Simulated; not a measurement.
# Pt4Sb8, r2SCAN: a self-consistent calculation at fixed positions

Program: an electronic-structure code (development build), plane waves with its own PAW datasets. The cell is a slab in vacuum. It was generated, and needn't be a real material.

## Input

Lengths are in Å, energies in eV and positions fractional. Keys for the starting density, mixing and convergence are left out.

```yaml
crystal:
  lattice:
    - [6.415342, 0.0, 0.0]
    - [0.471753, 6.609808, 0.0]
    - [0.0, 0.0, 21.7762847]
  atoms:
    - { symbol: Pt, position: [0.021282, 0.01255, 0.57683503] }
    - { symbol: Pt, position: [0.511146, 0.004038, 0.42430437] }
    - { symbol: Pt, position: [0.512853, 0.515932, 0.57107352] }
    - { symbol: Pt, position: [0.005602, 0.512069, 0.42427967] }
    - { symbol: Sb, position: [0.387033, 0.383455, 0.39033288] }
    - { symbol: Sb, position: [0.131448, 0.642937, 0.53717773] }
    - { symbol: Sb, position: [0.896809, 0.126928, 0.46248285] }
    - { symbol: Sb, position: [0.644106, 0.895166, 0.60966712] }
    - { symbol: Sb, position: [0.630726, 0.633727, 0.46298084] }
    - { symbol: Sb, position: [0.896772, 0.403822, 0.60963604] }
    - { symbol: Sb, position: [0.127108, 0.879567, 0.39076075] }
    - { symbol: Sb, position: [0.387656, 0.128549, 0.537851] }
kpoints:
  mp_grid: { grid: [3, 3, 1], shift: [0.0, 0.0, 0.0] }
magnetization:
  spin_polarized: false
scf:
  occupations: { method: cold, width: 0.0968 }
  lower_state_search: "off"
hamiltonian:
  pseudopotentials: { kind: paw }
  xc: r2scan
efield:
  axis: 3
  dipole_correction: true
  amplitude: -0.031
basis:
  ecutwfc: 500
```

## Result

- Free energy: -102140.4393 eV per cell, -8511.7033 eV per atom (its zero depends on the PAW datasets)
- Energy extrapolated to zero smearing: -102140.4382 eV per cell
- Valence electrons: 192
- k-points at the start of the run: 5
- Spin: not polarised

Electrons near each atom are the smooth valence density's integral over a sphere (radii in Å: Pt 1.40, Sb 1.40). The spheres may overlap, only waves up to 11 Å⁻¹ are summed, and the values aren't ionic charges.

| Atom | Electrons |
|---|---|
| Pt 1 | 17.06 |
| Pt 2 | 17.02 |
| Pt 3 | 17.04 |
| Pt 4 | 17.05 |
| Sb 5 | 13.09 |
| Sb 6 | 13.17 |
| Sb 7 | 13.13 |
| Sb 8 | 13.09 |
| Sb 9 | 13.18 |
| Sb 10 | 13.10 |
| Sb 11 | 13.12 |
| Sb 12 | 13.14 |

Long-wave Fourier components of the smooth valence density, as its integral over the cell times exp(-iG·r), in electrons:

| h k l | d, Å | Re | Im |
|---|---|---|---|
| 0 0 1 | 21.776 | -167 | -0.27 |
| 0 0 2 | 10.888 | 102 | 0.37 |
| 0 0 3 | 7.259 | -25.9 | -0.18 |
| 0 1 0 | 6.610 | 0.71 | 3.11 |
| 1 0 0 | 6.399 | 1.89 | -0.60 |
| 0 1 1 | 6.325 | -0.61 | -2.27 |
| 0 1 -1 | 6.325 | -0.49 | -3.32 |
| 1 0 1 | 6.139 | -15.0 | 2.38 |
| 1 0 -1 | 6.139 | 12.5 | -1.18 |
| 0 1 2 | 5.650 | 0.18 | 1.25 |
| 0 1 -2 | 5.650 | 0.07 | 2.66 |
| 1 0 2 | 5.517 | 17.0 | -2.86 |
| 1 0 -2 | 5.517 | -17.5 | 1.70 |
| 0 0 4 | 5.444 | -35.2 | -0.30 |

This state isn't known to be the ground state.
